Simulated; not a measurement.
# H2Cl2Zr2, a composed functional: a self-consistent calculation at fixed positions

Program: an electronic-structure code (development build), plane waves with its own PAW datasets. The cell is a known structure type with other elements put in, at an estimated volume. It was generated, and needn't be a real material.

## Input

Lengths are in Å, energies in eV and positions fractional. Keys for the starting density, mixing and convergence are left out.

```yaml
crystal:
  lattice:
    - [1.758692, 3.046143, 0.0]
    - [-1.758692, 3.046143, 0.0]
    - [-1.758692, 1.015378, 8.604214]
  atoms:
    - { symbol: H, position: [0.198, 0.604, 0.594] }
    - { symbol: H, position: [0.802, 0.396, 0.406] }
    - { symbol: Cl, position: [0.3893, 0.2214, 0.1679] }
    - { symbol: Cl, position: [0.6107, 0.7786, 0.8321] }
    - { symbol: Zr, position: [0.11723, 0.76554, 0.35169] }
    - { symbol: Zr, position: [0.88277, 0.23446, 0.64831] }
kpoints:
  mp_grid: { grid: [4, 4, 1], shift: [0, 0, 0] }
magnetization:
  spin_polarized: false
scf:
  occupations: { method: fermi_dirac, width: 0.0131 }
hamiltonian:
  pseudopotentials: { kind: paw }
  xc:
    exchange: pbe
    correlation: pbe
    exx: { coeff: 0.488, omega: 0.187 }
basis:
  ecutwfc: 420
```

## Result

The hybrid ran on the mesh above. Its free energy and density were then corrected to a 6×6×2 mesh, by adding the change that a PBE run showed between the two meshes.

- Free energy: -10576.2871 eV per cell, -1762.7145 eV per atom (its zero depends on the PAW datasets)
- Valence electrons: 40
- k-points at the start of the run: 7
- Spin: not polarised

Electrons near each atom are the smooth valence density's integral over a sphere (radii in Å: H 0.66, Cl 1.28, Zr 1.40). The spheres may overlap, only waves up to 11 Å⁻¹ are summed, and the values aren't ionic charges.

| Atom | Electrons |
|---|---|
| H 1 | 0.73 |
| H 2 | 0.73 |
| Cl 3 | 6.36 |
| Cl 4 | 6.36 |
| Zr 5 | 10.06 |
| Zr 6 | 10.06 |

Long-wave Fourier components of the smooth valence density, as its integral over the cell times exp(-iG·r), in electrons:

| h k l | d, Å | Re | Im |
|---|---|---|---|
| 0 0 1 | 8.604 | -8.15 | 0.00 |
| 0 0 2 | 4.302 | -9.03 | 0.00 |
| 0 1 1 | 3.025 | 3.73 | 0.00 |
| 1 0 0 | 3.025 | 3.73 | 0.00 |
| 1 1 0 | 3.025 | 3.73 | 0.00 |
| 1 0 -1 | 2.965 | 1.30 | 0.00 |
| 1 1 1 | 2.965 | 1.30 | 0.00 |
| 0 1 0 | 2.965 | 1.30 | 0.00 |
| 0 0 3 | 2.868 | 4.13 | 0.00 |
| 1 0 1 | 2.755 | -15.6 | 0.00 |
| 1 1 -1 | 2.755 | -15.6 | 0.00 |
| 0 1 2 | 2.755 | -15.6 | 0.00 |
| 1 1 2 | 2.623 | -1.95 | 0.00 |
| 0 1 -1 | 2.623 | -1.94 | 0.00 |

This state isn't known to be the ground state.
